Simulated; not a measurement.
# Ge4Ce2Ag3Mn, a composed functional +U: a self-consistent calculation at fixed positions

Program: an electronic-structure code (development build), plane waves with its own PAW datasets. The cell is a crystal's, with a point defect. It was generated, and needn't be a real material.

## Input

Lengths are in Å, energies in eV and positions fractional. Keys for the starting density, mixing and convergence are left out.

```yaml
crystal:
  lattice:
    - [-2.161643, 2.223048, 5.440456]
    - [4.22553, 0.015879, -0.045358]
    - [0.031758, 8.989533, -0.026178]
  atoms:
    - { symbol: Ge, position: [0.718213, 0.334588, 0.316948] }
    - { symbol: Ge, position: [0.751704, 0.414289, 0.810636] }
    - { symbol: Ge, position: [0.251185, 0.639777, 0.173274] }
    - { symbol: Ge, position: [0.197345, 0.668089, 0.715363] }
    - { symbol: Ce, position: [0.954784, 0.030903, 0.020453] }
    - { symbol: Ce, position: [0.002385, 0.963037, 0.477169] }
    - { symbol: Ag, position: [0.504591, 0.278296, 0.628514] }
    - { symbol: Mn, position: [0.490198, 0.211528, 0.133276] }
    - { symbol: Ag, position: [0.49688, 0.738597, 0.877933] }
    - { symbol: Ag, position: [0.523466, 0.745373, 0.376549] }
kpoints:
  mp_grid: { grid: [4, 5, 2], shift: [0.0, 0.0, 0.5] }
magnetization:
  spin_polarized: false
scf:
  occupations: { method: fermi_dirac }
hamiltonian:
  pseudopotentials: { kind: paw }
  xc:
    exchange: { pbe: { weight: 1.0, kappa: 0.797, mu: 0.2053 } }
    correlation: { pbe: { weight: 1.0, beta: 0.0651 } }
  hubbard:
    projectors: all-electron-ortho-atomic
    sites: [{ species: Mn, l: d, u: 5.22, j: 0.68 }]
basis:
  ecutwfc: 420
```

## Result

- Free energy: -56908.8139 eV per cell, -5690.8814 eV per atom (its zero depends on the PAW datasets)
- Energy extrapolated to zero smearing: -56908.5636 eV per cell
- Valence electrons: 152
- k-points at the start of the run: 20
- Spin: not polarised

Electrons near each atom are the smooth valence density's integral over a sphere (radii in Å: Ge 1.40, Ce 1.40, Ag 1.40, Mn 1.40). The spheres may overlap, only waves up to 11 Å⁻¹ are summed, and the values aren't ionic charges.

| Atom | Electrons |
|---|---|
| Ge 1 | 13.27 |
| Ge 2 | 13.17 |
| Ge 3 | 13.09 |
| Ge 4 | 13.00 |
| Ce 5 | 9.26 |
| Ce 6 | 9.24 |
| Ag 7 | 18.22 |
| Mn 8 | 14.45 |
| Ag 9 | 18.28 |
| Ag 10 | 18.32 |

Eigenvalues of the Hubbard occupation matrices (for one spin):

- Mn 8 3d: 0.12 0.17 0.86 0.88 0.89

Long-wave Fourier components of the smooth valence density, as its integral over the cell times exp(-iG·r), in electrons:

| h k l | d, Å | Re | Im |
|---|---|---|---|
| 0 0 1 | 8.322 | 0.07 | 0.83 |
| 1 0 1 | 5.618 | 3.57 | -2.01 |
| 1 0 0 | 5.423 | -44.2 | 4.50 |
| 0 0 2 | 4.161 | -20.1 | 5.34 |
| 1 0 2 | 4.144 | -19.2 | -3.14 |
| 1 -1 0 | 3.965 | -17.7 | -3.34 |
| 1 0 -1 | 3.916 | 0.79 | -5.85 |
| 0 1 0 | 3.909 | -16.0 | 6.49 |
| 1 -1 1 | 3.766 | 3.06 | 8.51 |
| 0 1 1 | 3.762 | -3.21 | -5.58 |
| 1 -1 -1 | 3.418 | -12.4 | 8.92 |
| 0 1 -1 | 3.350 | 3.13 | 11.3 |
| 0 1 2 | 3.089 | -3.51 | -4.03 |
| 1 -1 2 | 3.067 | -0.93 | 13.0 |

This state isn't known to be the ground state.
